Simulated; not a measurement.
# Sn12O2, PBE: a self-consistent calculation at fixed positions

Program: an electronic-structure code (development build), plane waves with its own PAW datasets. The cell is a slab in vacuum. It was generated, and needn't be a real material.

## Input

Lengths are in Å, energies in eV and positions fractional. Keys for the starting density, mixing and convergence are left out.

```yaml
crystal:
  lattice:
    - [7.723067, 0.0, 0.0]
    - [3.733405, -6.873305, 0.0]
    - [0.0, 0.0, 18.537993]
  atoms:
    - { symbol: Sn, position: [0.229174, 0.253728, 0.300393] }
    - { symbol: Sn, position: [0.142722, 0.482316, 0.170211] }
    - { symbol: Sn, position: [0.528668, 0.138715, 0.178035] }
    - { symbol: Sn, position: [0.043423, 0.049158, 0.043211] }
    - { symbol: Sn, position: [0.809241, 0.17516, 0.167121] }
    - { symbol: Sn, position: [0.147932, 0.816232, 0.181427] }
    - { symbol: O, position: [0.718402, 0.625878, 0.051891] }
    - { symbol: O, position: [0.619018, 0.642579, 0.312617] }
    - { symbol: Sn, position: [0.085806, 0.022726, 0.290717] }
    - { symbol: Sn, position: [0.861217, 0.452741, 0.105076] }
    - { symbol: Sn, position: [0.40208, 0.861372, 0.106135] }
    - { symbol: Sn, position: [0.268316, 0.248475, 0.064965] }
    - { symbol: Sn, position: [0.858222, 0.448642, 0.260254] }
    - { symbol: Sn, position: [0.424631, 0.839791, 0.250802] }
kpoints:
  mp_grid: { grid: [3, 3, 1], shift: [0.0, 0.0, 0.0] }
magnetization:
  spin_polarized: false
scf:
  occupations: { method: methfessel_paxton, width: 0.1867 }
  lower_state_search: "off"
hamiltonian:
  pseudopotentials: { kind: paw }
  xc: pbe
basis:
  ecutwfc: 420
```

## Result

- Free energy: -73405.0612 eV per cell, -5243.2187 eV per atom (its zero depends on the PAW datasets)
- Energy extrapolated to zero smearing: -73405.0638 eV per cell
- Valence electrons: 180
- k-points at the start of the run: 5
- Spin: not polarised

Electrons near each atom are the smooth valence density's integral over a sphere (radii in Å: Sn 1.40, O 0.95). The spheres may overlap, only waves up to 11 Å⁻¹ are summed, and the values aren't ionic charges.

| Atom | Electrons |
|---|---|
| Sn 1 | 12.47 |
| Sn 2 | 12.66 |
| Sn 3 | 12.59 |
| Sn 4 | 12.33 |
| Sn 5 | 12.73 |
| Sn 6 | 12.77 |
| O 7 | 5.89 |
| O 8 | 5.68 |
| Sn 9 | 12.75 |
| Sn 10 | 13.60 |
| Sn 11 | 12.49 |
| Sn 12 | 12.52 |
| Sn 13 | 12.54 |
| Sn 14 | 12.83 |

Long-wave Fourier components of the smooth valence density, as its integral over the cell times exp(-iG·r), in electrons:

| h k l | d, Å | Re | Im |
|---|---|---|---|
| 0 0 1 | 18.538 | 67.3 | -136 |
| 0 0 2 | 9.269 | -50.9 | -67.2 |
| 0 1 0 | 6.873 | 13.5 | -19.8 |
| 1 0 0 | 6.787 | 19.2 | -24.1 |
| 1 1 0 | 6.679 | -10.1 | -48.8 |
| 0 1 1 | 6.445 | -6.61 | -17.6 |
| 0 1 -1 | 6.445 | 18.5 | -0.66 |
| 1 0 1 | 6.373 | -9.05 | -17.6 |
| 1 0 -1 | 6.373 | 26.9 | 5.86 |
| 1 1 1 | 6.284 | -36.7 | -5.84 |
| 1 1 -1 | 6.284 | 30.7 | -18.5 |
| 0 0 3 | 6.179 | -15.7 | 1.62 |
| 0 1 2 | 5.521 | -8.07 | -2.97 |
| 0 1 -2 | 5.521 | 5.12 | 2.30 |

This state isn't known to be the ground state.
